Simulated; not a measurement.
# Cu4Te4Cl4H4, PBE: a self-consistent calculation at fixed positions

Program: an electronic-structure code (development build), plane waves with its own PAW datasets. The cell is a known structure type with other elements put in, then strained and with its atoms displaced. It was generated, and needn't be a real material.

## Input

Lengths are in Å, energies in eV and positions fractional. Keys for the starting density, mixing and convergence are left out.

```yaml
crystal:
  lattice:
    - [4.341662, 0.085127, 5.646465]
    - [0.096439, 7.620131, 0.043466]
    - [-2.92001, -0.005963, 5.513532]
  atoms:
    - { symbol: Cu, position: [0.034267, 0.116446, 0.24838] }
    - { symbol: Cu, position: [0.967713, 0.615151, 0.247619] }
    - { symbol: Cu, position: [0.968125, 0.881433, 0.746126] }
    - { symbol: Cu, position: [0.032282, 0.382386, 0.753099] }
    - { symbol: Te, position: [0.881827, 0.145502, 0.649347] }
    - { symbol: Te, position: [0.1189, 0.648247, 0.848245] }
    - { symbol: Te, position: [0.118372, 0.852206, 0.348904] }
    - { symbol: Te, position: [0.881982, 0.35189, 0.150729] }
    - { symbol: Cl, position: [0.315254, 0.092403, 0.82445] }
    - { symbol: Cl, position: [0.687096, 0.593839, 0.68343] }
    - { symbol: Cl, position: [0.685478, 0.913108, 0.179014] }
    - { symbol: Cl, position: [0.310273, 0.408954, 0.322121] }
    - { symbol: H, position: [0.670765, 0.127973, 0.856867] }
    - { symbol: H, position: [0.332531, 0.628497, 0.64632] }
    - { symbol: H, position: [0.32755, 0.871168, 0.145282] }
    - { symbol: H, position: [0.673729, 0.374824, 0.353351] }
kpoints:
  mp_grid: { grid: [3, 3, 3], shift: [0.5, 0.5, 0.0] }
magnetization:
  spin_polarized: false
scf:
  occupations: { method: cold, width: 0.1437 }
  lower_state_search: "off"
hamiltonian:
  pseudopotentials: { kind: paw }
  xc: pbe
basis:
  ecutwfc: 420
```

## Result

- Free energy: -58794.7796 eV per cell, -3674.6737 eV per atom (its zero depends on the PAW datasets)
- Energy extrapolated to zero smearing: -58794.7753 eV per cell
- Valence electrons: 172
- k-points at the start of the run: 14
- Spin: not polarised

Electrons near each atom are the smooth valence density's integral over a sphere (radii in Å: Cu 1.40, Te 1.40, Cl 1.28, H 0.66). The spheres may overlap, only waves up to 11 Å⁻¹ are summed, and the values aren't ionic charges.

| Atom | Electrons |
|---|---|
| Cu 1 | 19.17 |
| Cu 2 | 19.08 |
| Cu 3 | 19.19 |
| Cu 4 | 19.08 |
| Te 5 | 14.69 |
| Te 6 | 14.70 |
| Te 7 | 14.72 |
| Te 8 | 14.73 |
| Cl 9 | 6.15 |
| Cl 10 | 6.14 |
| Cl 11 | 6.14 |
| Cl 12 | 6.14 |
| H 13 | 0.73 |
| H 14 | 0.74 |
| H 15 | 0.74 |
| H 16 | 0.75 |

Long-wave Fourier components of the smooth valence density, as its integral over the cell times exp(-iG·r), in electrons:

| h k l | d, Å | Re | Im |
|---|---|---|---|
| 0 1 0 | 7.618 | 0.15 | 0.03 |
| 1 0 0 | 6.478 | 99.2 | -0.34 |
| 0 0 1 | 5.675 | 0.47 | -0.02 |
| 1 0 1 | 5.566 | -0.19 | -0.26 |
| 1 1 0 | 5.003 | 9.08 | 0.05 |
| 1 -1 0 | 4.869 | -9.44 | 0.00 |
| 0 1 -1 | 4.580 | -8.31 | -0.47 |
| 0 1 1 | 4.523 | -9.43 | -0.62 |
| 1 1 1 | 4.517 | -30.1 | -0.67 |
| 1 -1 1 | 4.471 | -29.4 | 0.41 |
| 0 2 0 | 3.809 | 1.58 | -0.18 |
| 1 0 -1 | 3.593 | 0.27 | 0.00 |
| 2 0 1 | 3.510 | -0.14 | -0.04 |
| 1 2 0 | 3.324 | -4.68 | 0.62 |

This state isn't known to be the ground state.
